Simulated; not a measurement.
# Nb4La6N12, PBEsol: a self-consistent calculation at fixed positions

Program: an electronic-structure code (development build), plane waves with its own PAW datasets. The cell is disordered. It was generated, and needn't be a real material.

## Input

Lengths are in Å, energies in eV and positions fractional. Keys for the starting density, mixing and convergence are left out.

```yaml
crystal:
  lattice:
    - [8.817823, 0.08204, -0.11217]
    - [0.537907, 6.655739, -0.415406]
    - [-0.601825, 1.027676, 6.178111]
  atoms:
    - { symbol: Nb, position: [0.745248, 0.649684, 0.695192] }
    - { symbol: Nb, position: [0.678855, 0.609135, 0.160256] }
    - { symbol: Nb, position: [0.186509, 0.870282, 0.324831] }
    - { symbol: Nb, position: [0.677902, 0.963268, 0.360731] }
    - { symbol: La, position: [0.620725, 0.236961, 0.737813] }
    - { symbol: La, position: [0.291018, 0.976027, 0.777376] }
    - { symbol: La, position: [0.448967, 0.313302, 0.170641] }
    - { symbol: La, position: [0.092078, 0.286895, 0.046747] }
    - { symbol: La, position: [0.894219, 0.902687, 0.012654] }
    - { symbol: La, position: [0.999006, 0.520466, 0.442236] }
    - { symbol: "N", position: [0.85195, 0.077777, 0.584633] }
    - { symbol: "N", position: [0.551826, 0.557862, 0.469655] }
    - { symbol: "N", position: [0.517779, 0.913597, 0.066107] }
    - { symbol: "N", position: [0.453632, 0.058538, 0.487281] }
    - { symbol: "N", position: [0.378815, 0.684589, 0.058769] }
    - { symbol: "N", position: [0.885756, 0.343488, 0.745604] }
    - { symbol: "N", position: [0.797571, 0.211007, 0.187898] }
    - { symbol: "N", position: [0.286097, 0.484598, 0.424678] }
    - { symbol: "N", position: [0.016451, 0.861733, 0.653647] }
    - { symbol: "N", position: [0.015278, 0.106912, 0.727458] }
    - { symbol: "N", position: [0.41215, 0.741029, 0.516622] }
    - { symbol: "N", position: [0.53788, 0.755218, 0.839845] }
kpoints:
  mp_grid: { grid: [2, 3, 3], shift: [0.5, 0.5, 0.5] }
magnetization:
  spin_polarized: false
scf:
  occupations: { method: gaussian, width: 0.0403 }
  lower_state_search: "off"
hamiltonian:
  pseudopotentials: { kind: paw }
  xc: pbesol
basis:
  ecutwfc: 420
```

## Result

- Free energy: -59477.1167 eV per cell, -2703.5053 eV per atom (its zero depends on the PAW datasets)
- Energy extrapolated to zero smearing: -59477.1069 eV per cell
- Valence electrons: 178
- k-points at the start of the run: 9
- Spin: not polarised

Electrons near each atom are the smooth valence density's integral over a sphere (radii in Å: Nb 1.40, La 1.40, N 1.02). The spheres may overlap, only waves up to 11 Å⁻¹ are summed, and the values aren't ionic charges.

| Atom | Electrons |
|---|---|
| Nb 1 | 11.45 |
| Nb 2 | 11.34 |
| Nb 3 | 11.18 |
| Nb 4 | 11.46 |
| La 5 | 8.36 |
| La 6 | 8.41 |
| La 7 | 8.43 |
| La 8 | 8.39 |
| La 9 | 8.50 |
| La 10 | 8.39 |
| N 11 | 4.66 |
| N 12 | 4.65 |
| N 13 | 4.61 |
| N 14 | 4.66 |
| N 15 | 4.45 |
| N 16 | 4.72 |
| N 17 | 4.53 |
| N 18 | 4.44 |
| N 19 | 4.59 |
| N 20 | 4.77 |
| N 21 | 4.47 |
| N 22 | 4.57 |

Long-wave Fourier components of the smooth valence density, as its integral over the cell times exp(-iG·r), in electrons:

| h k l | d, Å | Re | Im |
|---|---|---|---|
| 1 0 0 | 8.723 | -9.16 | 19.3 |
| 0 1 0 | 6.627 | 12.3 | 14.7 |
| 0 0 1 | 6.222 | -8.73 | -5.63 |
| 1 1 0 | 5.555 | 2.47 | -15.2 |
| 1 0 -1 | 5.369 | 6.74 | -8.33 |
| 1 -1 0 | 5.036 | 4.82 | 2.51 |
| 1 0 1 | 4.808 | -7.80 | 9.97 |
| 0 1 1 | 4.793 | 4.13 | -0.96 |
| 2 0 0 | 4.362 | -0.15 | -4.96 |
| 0 1 -1 | 4.316 | -3.10 | -11.3 |
| 1 -1 -1 | 4.229 | 5.73 | 2.88 |
| 1 1 1 | 4.172 | 12.7 | -8.36 |
| 1 1 -1 | 4.116 | -15.3 | -10.2 |
| 2 1 0 | 3.826 | 2.32 | -8.58 |

This state isn't known to be the ground state.
